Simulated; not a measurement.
# Se4Cm2, PBE +U: a self-consistent calculation at fixed positions

Program: an electronic-structure code (development build), plane waves with its own PAW datasets. The cell matches entry 9008340 of the Crystallography Open Database, at 0.999 times its volume per atom.

## Input

Lengths are in Å, energies in eV and positions fractional. Keys for the starting density, mixing and convergence are left out.

```yaml
crystal:
  lattice:
    - [4.09430949, 0.0, 0.0]
    - [0.0, 4.09430949, 0.0]
    - [0.0, 0.0, 8.36554594]
  atoms:
    - { symbol: Se, position: [0.0, 0.0, 0.0] }
    - { symbol: Se, position: [0.5, 0.5, 0.0] }
    - { symbol: Se, position: [0.5, 0.0, 0.63] }
    - { symbol: Se, position: [0.0, 0.5, 0.37] }
    - { symbol: Cm, position: [0.5, 0.0, 0.27] }
    - { symbol: Cm, position: [0.0, 0.5, 0.73] }
kpoints:
  mp_grid: { grid: [5, 5, 2], shift: [0.0, 0.0, 0.5] }
magnetization:
  spin_polarized: true
scf:
  occupations: { method: fermi_dirac }
hamiltonian:
  pseudopotentials: { kind: paw }
  xc: pbe
  hubbard:
    projectors: all-electron-ortho-atomic
    sites: [{ species: Cm, l: f, u_eff: 3.73 }]
basis:
  ecutwfc: 420
```

## Result

- Free energy: -54273.1372 eV per cell, -9045.5229 eV per atom (its zero depends on the PAW datasets)
- Energy extrapolated to zero smearing: -54273.1162 eV per cell
- Valence electrons: 100
- k-points at the start of the run: 6
- Spin: collinear
- Total spin moment of the cell: about 13.9 μB

Electrons near each atom are the smooth valence density's integral over a sphere (radii in Å: Se 1.40, Cm 1.40). The spheres may overlap, only waves up to 11 Å⁻¹ are summed, and the values aren't ionic charges. The spin moments are the program's own, from other spheres that don't overlap.

| Atom | Electrons | Spin moment, μB |
|---|---|---|
| Se 1 | 15.00 | -0.05 |
| Se 2 | 15.00 | -0.05 |
| Se 3 | 15.13 | -0.06 |
| Se 4 | 15.13 | -0.06 |
| Cm 5 | 15.31 | 6.84 |
| Cm 6 | 15.31 | 6.84 |

Long-wave Fourier components of the smooth valence density, as its integral over the cell times exp(-iG·r), in electrons:

| h k l | d, Å | Re | Im |
|---|---|---|---|
| 0 0 1 | 8.366 | 5.37 | 0.00 |
| 0 1 1 | 3.678 | 0.00 | -4.69 |
| 0 1 -1 | 3.678 | 0.00 | 4.69 |
| 1 0 1 | 3.678 | 0.00 | 4.69 |
| 1 0 -1 | 3.678 | 0.00 | -4.69 |
| 0 1 2 | 2.926 | 0.00 | -16.9 |
| 0 1 -2 | 2.926 | 0.00 | 16.9 |
| 1 0 2 | 2.926 | 0.00 | 16.9 |
| 1 0 -2 | 2.926 | 0.00 | -16.9 |
| 1 1 0 | 2.895 | -18.5 | 0.00 |
| 1 -1 0 | 2.895 | -18.5 | 0.00 |
| 0 0 3 | 2.788 | 43.0 | 0.00 |
| 1 1 1 | 2.736 | 36.6 | 0.00 |
| 1 1 -1 | 2.736 | 36.6 | 0.00 |

This state isn't known to be the ground state. An open f shell has many self-consistent states, and a run often ends in a higher one.
